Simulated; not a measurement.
# Pt4Se6, PBE0: a self-consistent calculation at fixed positions

Program: an electronic-structure code (development build), plane waves with its own PAW datasets. The cell is a known structure type with other elements put in, then strained and with its atoms displaced. It was generated, and needn't be a real material.

## Input

Lengths are in Å, energies in eV and positions fractional. Keys for the starting density, mixing and convergence are left out.

```yaml
crystal:
  lattice:
    - [3.535376, 5.032302, 0.001033]
    - [3.535031, -5.032059, -0.001308]
    - [0.000284, -0.0017, -7.306437]
  atoms:
    - { symbol: Pt, position: [0.562309, 0.416634, 0.325644] }
    - { symbol: Pt, position: [0.422184, 0.565742, 0.825971] }
    - { symbol: Pt, position: [0.0971, 0.895207, 0.047597] }
    - { symbol: Pt, position: [0.893636, 0.101294, 0.547546] }
    - { symbol: Se, position: [0.783852, 0.203641, 0.997281] }
    - { symbol: Se, position: [0.200559, 0.780468, 0.499713] }
    - { symbol: Se, position: [0.066691, 0.40178, 0.170496] }
    - { symbol: Se, position: [0.944342, 0.600815, 0.66795] }
    - { symbol: Se, position: [0.611151, 0.936804, 0.173216] }
    - { symbol: Se, position: [0.388629, 0.063507, 0.67251] }
kpoints:
  mp_grid: { grid: [2, 2, 2], shift: [0, 0, 0] }
magnetization:
  spin_polarized: false
scf:
  occupations: { method: fermi_dirac, width: 0.0475 }
hamiltonian:
  pseudopotentials: { kind: paw }
  xc: pbe0
total_charge: -1
basis:
  ecutwfc: 420
```

## Result

The hybrid ran on the mesh above. Its free energy and density were then corrected to a 3×3×3 mesh, by adding the change that a PBE run showed between the two meshes.

- Free energy: -82888.0201 eV per cell, -8288.8020 eV per atom (its zero depends on the PAW datasets)
- Valence electrons: 169
- k-points at the start of the run: 8
- Spin: not polarised

Electrons near each atom are the smooth valence density's integral over a sphere (radii in Å: Pt 1.40, Se 1.40). The spheres may overlap, only waves up to 11 Å⁻¹ are summed, and the values aren't ionic charges.

| Atom | Electrons |
|---|---|
| Pt 1 | 16.64 |
| Pt 2 | 16.64 |
| Pt 3 | 16.64 |
| Pt 4 | 16.64 |
| Se 5 | 15.47 |
| Se 6 | 15.62 |
| Se 7 | 15.05 |
| Se 8 | 15.28 |
| Se 9 | 15.15 |
| Se 10 | 15.06 |

Long-wave Fourier components of the smooth valence density, as its integral over the cell times exp(-iG·r), in electrons:

| h k l | d, Å | Re | Im |
|---|---|---|---|
| 0 0 1 | 7.306 | -0.23 | 0.05 |
| 1 0 0 | 5.786 | 8.64 | -1.23 |
| 0 1 0 | 5.785 | 6.92 | -0.78 |
| 1 -1 0 | 5.032 | -24.0 | 0.41 |
| 0 1 1 | 4.536 | -9.88 | -6.03 |
| 1 0 -1 | 4.536 | -12.8 | 5.81 |
| 1 0 1 | 4.535 | 11.2 | 7.10 |
| 0 1 -1 | 4.535 | 11.4 | -5.37 |
| 1 -1 -1 | 4.145 | -10.8 | 18.7 |
| 1 -1 1 | 4.143 | 12.7 | 17.5 |
| 0 0 2 | 3.653 | 3.95 | -33.5 |
| 1 1 0 | 3.535 | 27.4 | 6.94 |
| 1 1 1 | 3.182 | 1.99 | 0.47 |
| 1 1 -1 | 3.182 | -1.66 | -0.58 |

This state isn't known to be the ground state.
